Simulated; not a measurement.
# Fe2C2O5, a composed functional: a self-consistent calculation at fixed positions

Program: an electronic-structure code (development build), plane waves with its own PAW datasets. The cell is a crystal's, with a point defect. It was generated, and needn't be a real material.

## Input

Lengths are in Å, energies in eV and positions fractional. Keys for the starting density, mixing and convergence are left out.

```yaml
crystal:
  lattice:
    - [4.343138, 0.009994, -0.00982]
    - [-2.162914, 3.74004, -0.017852]
    - [-0.015189, -2.521897, 4.107711]
  atoms:
    - { symbol: Fe, position: [0.014619, 0.028237, 0.020598] }
    - { symbol: Fe, position: [0.522241, 0.012472, 0.523242] }
    - { symbol: C, position: [0.2416, 0.476382, 0.750015] }
    - { symbol: C, position: [0.740254, 0.529519, 0.25834] }
    - { symbol: O, position: [0.250231, 0.767582, 0.738711] }
    - { symbol: O, position: [0.949817, 0.200493, 0.746127] }
    - { symbol: O, position: [0.438021, 0.471497, 0.235479] }
    - { symbol: O, position: [0.768649, 0.235323, 0.268281] }
    - { symbol: O, position: [0.018979, 0.784228, 0.247077] }
kpoints:
  mp_grid: { grid: [5, 6, 5], shift: [0.0, 0.0, 0.5] }
magnetization:
  spin_polarized: false
scf:
  occupations: { method: fermi_dirac }
  lower_state_search: "off"
hamiltonian:
  pseudopotentials: { kind: paw }
  xc: { exchange: rpbe, correlation: pbe }
total_charge: 2
basis:
  ecutwfc: 420
```

## Result

- Free energy: -12337.3240 eV per cell, -1370.8138 eV per atom (its zero depends on the PAW datasets)
- Energy extrapolated to zero smearing: -12337.2080 eV per cell
- Valence electrons: 68
- k-points at the start of the run: 76
- Spin: not polarised

Electrons near each atom are the smooth valence density's integral over a sphere (radii in Å: Fe 1.40, C 1.06, O 0.95). The spheres may overlap, only waves up to 11 Å⁻¹ are summed, and the values aren't ionic charges.

| Atom | Electrons |
|---|---|
| Fe 1 | 17.26 |
| Fe 2 | 16.82 |
| C 3 | 5.29 |
| C 4 | 6.46 |
| O 5 | 5.98 |
| O 6 | 6.14 |
| O 7 | 6.20 |
| O 8 | 5.91 |
| O 9 | 6.14 |

Long-wave Fourier components of the smooth valence density, as its integral over the cell times exp(-iG·r), in electrons:

| h k l | d, Å | Re | Im |
|---|---|---|---|
| 0 0 1 | 4.092 | -0.62 | -4.76 |
| 0 1 -1 | 3.594 | -0.11 | -6.21 |
| 1 0 0 | 3.589 | 5.39 | -0.44 |
| 1 -1 0 | 3.584 | -3.47 | 3.44 |
| 1 0 -1 | 3.224 | 13.2 | -3.59 |
| 1 -1 1 | 3.203 | 13.3 | -8.16 |
| 0 1 0 | 3.180 | 17.6 | -3.64 |
| 0 1 -2 | 2.388 | 22.0 | 2.88 |
| 1 -1 -1 | 2.373 | 28.5 | 6.96 |
| 1 0 1 | 2.367 | 25.7 | -2.46 |
| 2 -1 0 | 2.171 | 15.0 | -3.70 |
| 1 1 -1 | 2.169 | 12.2 | 0.39 |
| 1 -2 1 | 2.160 | 11.6 | 3.78 |
| 1 0 -2 | 2.066 | -2.14 | 0.48 |

This state isn't known to be the ground state.
